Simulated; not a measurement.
# TiNaS2, HSE06: a self-consistent calculation at fixed positions

Program: an electronic-structure code (development build), plane waves with its own PAW datasets. The cell matches entry 1538532 of the Crystallography Open Database, at 0.972 times its volume per atom.

## Input

Lengths are in Å, energies in eV and positions fractional. Keys for the starting density, mixing and convergence are left out.

```yaml
crystal:
  lattice:
    - [1.717962, 2.975596, 0.0]
    - [-1.717962, 2.975596, 0.0]
    - [-1.717962, 0.991862, 6.794592]
  atoms:
    - { symbol: Ti, position: [0.0, 0.0, 0.0], spin: 1.0 }
    - { symbol: Na, position: [0.5, 0.0, 0.5], spin: 0.0 }
    - { symbol: S, position: [0.274, 0.452, 0.822], spin: 0.0 }
    - { symbol: S, position: [0.726, 0.548, 0.178], spin: 0.0 }
kpoints:
  mp_grid: { grid: [6, 6, 3], shift: [0, 0, 0] }
magnetization:
  spin_polarized: true
scf:
  occupations: { method: gaussian, width: 0.0244 }
hamiltonian:
  pseudopotentials: { kind: paw }
  xc: hse06
basis:
  ecutwfc: 420
```

## Result

- Free energy: -5795.8143 eV per cell, -1448.9536 eV per atom (its zero depends on the PAW datasets)
- Energy extrapolated to zero smearing: -5795.8143 eV per cell
- Valence electrons: 33
- k-points at the start of the run: 34
- Spin: collinear
- Total spin moment of the cell: about 1.0 μB

Electrons near each atom are the smooth valence density's integral over a sphere (radii in Å: Ti 1.40, Na 1.40, S 1.32). The spheres may overlap, only waves up to 11 Å⁻¹ are summed, and the values aren't ionic charges. The spin moments are the program's own, from other spheres that don't overlap.

| Atom | Electrons | Spin moment, μB |
|---|---|---|
| Ti 1 | 11.52 | 0.69 |
| Na 2 | 8.25 | 0.01 |
| S 3 | 5.67 | 0.00 |
| S 4 | 5.67 | 0.00 |

Long-wave Fourier components of the smooth valence density, as its integral over the cell times exp(-iG·r), in electrons:

| h k l | d, Å | Re | Im |
|---|---|---|---|
| 0 0 1 | 6.795 | 6.93 | 0.00 |
| 0 0 2 | 3.397 | 10.8 | 0.00 |
| 0 1 1 | 2.944 | -0.18 | 0.00 |
| 1 0 0 | 2.944 | -0.18 | 0.00 |
| 1 1 0 | 2.944 | -0.18 | 0.00 |
| 0 1 0 | 2.856 | 8.82 | 0.00 |
| 1 0 -1 | 2.856 | 8.82 | 0.00 |
| 1 1 1 | 2.856 | 8.82 | 0.00 |
| 0 1 2 | 2.570 | 15.8 | 0.00 |
| 1 0 1 | 2.570 | 15.8 | 0.00 |
| 1 1 -1 | 2.570 | 15.8 | 0.00 |
| 0 1 -1 | 2.404 | -2.32 | 0.00 |
| 1 1 2 | 2.404 | -2.32 | 0.00 |
| 1 0 -2 | 2.404 | -2.32 | 0.00 |

This state isn't known to be the ground state. A hybrid can settle in a wrong state on a partly filled d or f shell, so these values are doubtful.
